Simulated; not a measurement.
# La2Br4V2F2, r2SCAN with spin-orbit coupling: a self-consistent calculation at fixed positions

Program: an electronic-structure code (development build), plane waves with its own PAW datasets. The cell is a known structure type with other elements put in, then strained and with its atoms displaced. It was generated, and needn't be a real material.

## Input

Lengths are in Å, energies in eV and positions fractional. Keys for the starting density, mixing and convergence are left out.

```yaml
crystal:
  lattice:
    - [-0.012177, 4.210893, -0.046531]
    - [6.169454, -2.123798, 0.075872]
    - [-0.046074, 0.100935, -9.202552]
  atoms:
    - { symbol: La, position: [0.21778, 0.41347, 0.808354] }
    - { symbol: La, position: [0.803273, 0.535308, 0.200518] }
    - { symbol: Br, position: [0.9618, 0.912396, 0.820921] }
    - { symbol: Br, position: [2.0e-05, 0.087175, 0.188875] }
    - { symbol: Br, position: [0.642938, 0.290798, 0.546639] }
    - { symbol: Br, position: [0.317032, 0.749454, 0.50923] }
    - { symbol: V, position: [0.517809, 0.01594, 0.006055] }
    - { symbol: V, position: [0.98952, 0.970966, 0.507971] }
    - { symbol: F, position: [0.670067, 0.352406, 0.916449] }
    - { symbol: F, position: [0.283954, 0.643143, 0.030082] }
kpoints:
  mp_grid: { grid: [5, 3, 2], shift: [0.0, 0.5, 0.5] }
magnetization:
  noncollinear: true
  spin_orbit: true
scf:
  occupations: { method: fermi_dirac }
hamiltonian:
  pseudopotentials: { kind: paw_fr }
  xc: r2scan
basis:
  ecutwfc: 500
```

## Result

- Free energy: -31118.0630 eV per cell, -3111.8063 eV per atom (its zero depends on the PAW datasets)
- Energy extrapolated to zero smearing: -31117.8308 eV per cell
- Valence electrons: 90
- k-points at the start of the run: 15
- Spin: spinor wavefunctions, with every site's spin moment under 0.01 μB

Electrons near each atom are the smooth valence density's integral over a sphere (radii in Å: La 1.40, Br 1.40, V 1.40, F 0.96). The spheres may overlap, only waves up to 11 Å⁻¹ are summed, and the values aren't ionic charges.

| Atom | Electrons |
|---|---|
| La 1 | 8.17 |
| La 2 | 8.13 |
| Br 3 | 6.16 |
| Br 4 | 6.14 |
| Br 5 | 6.13 |
| Br 6 | 6.25 |
| V 7 | 11.90 |
| V 8 | 11.95 |
| F 9 | 6.77 |
| F 10 | 6.74 |

Long-wave Fourier components of the smooth valence density, as its integral over the cell times exp(-iG·r), in electrons:

| h k l | d, Å | Re | Im |
|---|---|---|---|
| 0 0 1 | 9.200 | 11.6 | 4.11 |
| 0 1 0 | 6.163 | 7.90 | -1.43 |
| 0 1 -1 | 5.152 | -11.4 | -3.22 |
| 0 1 1 | 5.089 | -1.96 | -4.32 |
| 0 0 2 | 4.600 | 21.9 | -1.03 |
| 1 -1 0 | 3.991 | -3.95 | -2.84 |
| 1 0 0 | 3.977 | 2.89 | 1.32 |
| 0 1 -2 | 3.710 | 12.2 | 7.36 |
| 1 -1 1 | 3.696 | -18.1 | 4.98 |
| 1 0 1 | 3.673 | -10.3 | -2.03 |
| 0 1 2 | 3.663 | 19.5 | 2.18 |
| 1 0 -1 | 3.629 | -19.0 | 1.91 |
| 1 -1 -1 | 3.628 | -13.5 | 0.97 |
| 0 2 0 | 3.082 | 16.3 | 4.70 |

A later search on this cell and these settings reached a state 286 meV per atom lower, so the state above isn't the ground state.
